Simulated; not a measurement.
# LuNSe2, r2SCAN: a self-consistent calculation at fixed positions

Program: an electronic-structure code (development build), plane waves with its own PAW datasets. The cell is a known structure type with other elements put in, at an estimated volume. It was generated, and needn't be a real material.

## Input

Lengths are in Å, energies in eV and positions fractional. Keys for the starting density, mixing and convergence are left out.

```yaml
crystal:
  lattice:
    - [1.84369, 3.193358, 0.0]
    - [-1.84369, 3.193358, 0.0]
    - [0.0, -2.128905, 6.716844]
  atoms:
    - { symbol: Lu, position: [0.5, 0.5, 0.5] }
    - { symbol: "N", position: [0.0, 0.0, 0.0] }
    - { symbol: Se, position: [0.2656, 0.2656, 0.7968] }
    - { symbol: Se, position: [0.7344, 0.7344, 0.2032] }
kpoints:
  mp_grid: { grid: [6, 6, 3], shift: [0.5, 0.5, 0.5] }
magnetization:
  spin_polarized: false
scf:
  occupations: { method: gaussian, width: 0.0144 }
  lower_state_search: "off"
hamiltonian:
  pseudopotentials: { kind: paw }
  xc: r2scan
basis:
  ecutwfc: 500
```

## Result

- Free energy: -26082.7026 eV per cell, -6520.6757 eV per atom (its zero depends on the PAW datasets)
- Energy extrapolated to zero smearing: -26082.7022 eV per cell
- Valence electrons: 62
- k-points at the start of the run: 33
- Spin: not polarised

Electrons near each atom are the smooth valence density's integral over a sphere (radii in Å: Lu 1.40, N 1.02, Se 1.40). The spheres may overlap, only waves up to 11 Å⁻¹ are summed, and the values aren't ionic charges.

| Atom | Electrons |
|---|---|
| Lu 1 | 22.78 |
| N 2 | 4.26 |
| Se 3 | 14.90 |
| Se 4 | 14.90 |

Long-wave Fourier components of the smooth valence density, as its integral over the cell times exp(-iG·r), in electrons:

| h k l | d, Å | Re | Im |
|---|---|---|---|
| 0 0 1 | 6.717 | -9.59 | 0.00 |
| 0 0 2 | 3.358 | 2.25 | 0.00 |
| 1 0 0 | 3.154 | -16.4 | 0.00 |
| 1 1 -1 | 3.154 | -16.4 | 0.00 |
| 0 1 0 | 3.154 | -16.4 | 0.00 |
| 0 1 -1 | 3.044 | -0.93 | 0.00 |
| 1 0 -1 | 3.044 | -0.93 | 0.00 |
| 1 1 0 | 3.044 | -0.93 | 0.00 |
| 1 0 1 | 2.697 | 37.7 | 0.00 |
| 1 1 -2 | 2.697 | 37.7 | 0.00 |
| 0 1 1 | 2.697 | 37.7 | 0.00 |
| 0 1 -2 | 2.503 | -21.4 | 0.00 |
| 1 0 -2 | 2.503 | -21.4 | 0.00 |
| 1 1 1 | 2.503 | -21.4 | 0.00 |

This state isn't known to be the ground state.
